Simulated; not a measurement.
# Al4Zr12H, a composed functional: a self-consistent calculation at fixed positions

Program: an electronic-structure code (development build), plane waves with its own PAW datasets. The cell is a crystal's, with a point defect. It was generated, and needn't be a real material.

## Input

Lengths are in Å, energies in eV and positions fractional. Keys for the starting density, mixing and convergence are left out.

```yaml
crystal:
  lattice:
    - [9.015352, -0.015047, 0.002474]
    - [-0.015047, 8.994694, -0.028123]
    - [0.001237, -0.014062, 4.484224]
  atoms:
    - { symbol: Al, position: [0.991722, 0.983088, 0.997755] }
    - { symbol: Al, position: [0.994851, 0.490903, 0.009511] }
    - { symbol: Al, position: [0.51041, 0.981979, 0.003969] }
    - { symbol: Al, position: [0.486677, 0.499738, 0.026354] }
    - { symbol: Zr, position: [0.990615, 0.241628, 0.537942] }
    - { symbol: Zr, position: [0.97613, 0.743178, 0.4796] }
    - { symbol: Zr, position: [0.497679, 0.276671, 0.510988] }
    - { symbol: Zr, position: [0.485847, 0.751578, 0.538893] }
    - { symbol: Zr, position: [0.24129, 0.996359, 0.477967] }
    - { symbol: Zr, position: [0.245167, 0.487067, 0.549948] }
    - { symbol: Zr, position: [0.760475, 0.991118, 0.51648] }
    - { symbol: Zr, position: [0.758162, 0.502726, 0.450626] }
    - { symbol: Zr, position: [0.262697, 0.248203, 0.015869] }
    - { symbol: Zr, position: [0.262383, 0.742966, 0.011252] }
    - { symbol: Zr, position: [0.734457, 0.257446, 0.011897] }
    - { symbol: Zr, position: [0.753034, 0.744161, 0.023655] }
    - { symbol: H, position: [0.093815, 0.397346, 0.827465] }
kpoints:
  mp_grid: { grid: [2, 2, 4], shift: [0.0, 0.0, 0.0] }
magnetization:
  spin_polarized: false
scf:
  occupations: { method: fermi_dirac }
  lower_state_search: "off"
hamiltonian:
  pseudopotentials: { kind: paw }
  xc:
    exchange: { pbe: { weight: 1.0, kappa: 0.785, mu: 0.1328 } }
    correlation: { pbe: { weight: 1.0, beta: 0.0759 } }
basis:
  ecutwfc: 420
```

## Result

- Free energy: -51607.3365 eV per cell, -3035.7257 eV per atom (its zero depends on the PAW datasets)
- Energy extrapolated to zero smearing: -51607.0683 eV per cell
- Valence electrons: 157
- k-points at the start of the run: 12
- Spin: not polarised

Electrons near each atom are the smooth valence density's integral over a sphere (radii in Å: Al 1.40, Zr 1.40, H 0.66). The spheres may overlap, only waves up to 11 Å⁻¹ are summed, and the values aren't ionic charges.

| Atom | Electrons |
|---|---|
| Al 1 | 2.00 |
| Al 2 | 2.33 |
| Al 3 | 1.97 |
| Al 4 | 2.08 |
| Zr 5 | 10.01 |
| Zr 6 | 10.08 |
| Zr 7 | 10.05 |
| Zr 8 | 10.03 |
| Zr 9 | 9.96 |
| Zr 10 | 10.09 |
| Zr 11 | 10.01 |
| Zr 12 | 10.12 |
| Zr 13 | 10.03 |
| Zr 14 | 10.02 |
| Zr 15 | 10.01 |
| Zr 16 | 10.10 |
| H 17 | 0.79 |

Long-wave Fourier components of the smooth valence density, as its integral over the cell times exp(-iG·r), in electrons:

| h k l | d, Å | Re | Im |
|---|---|---|---|
| 1 0 0 | 9.015 | 0.31 | 0.80 |
| 0 1 0 | 8.995 | -3.67 | 0.16 |
| 1 -1 0 | 6.378 | 3.44 | -0.27 |
| 1 1 0 | 6.357 | -0.31 | 0.66 |
| 2 0 0 | 4.508 | -27.9 | 6.91 |
| 0 2 0 | 4.497 | -27.5 | 4.73 |
| 0 0 1 | 4.484 | -26.4 | 0.29 |
| 2 -1 0 | 4.035 | 4.50 | 0.57 |
| 1 -2 0 | 4.030 | 2.76 | 2.64 |
| 2 1 0 | 4.024 | -5.30 | -0.52 |
| 0 1 -1 | 4.023 | -3.14 | 0.16 |
| 1 2 0 | 4.019 | 3.89 | -4.24 |
| 1 0 1 | 4.016 | 0.97 | -1.76 |
| 1 0 -1 | 4.014 | -6.97 | -0.26 |

This state isn't known to be the ground state.
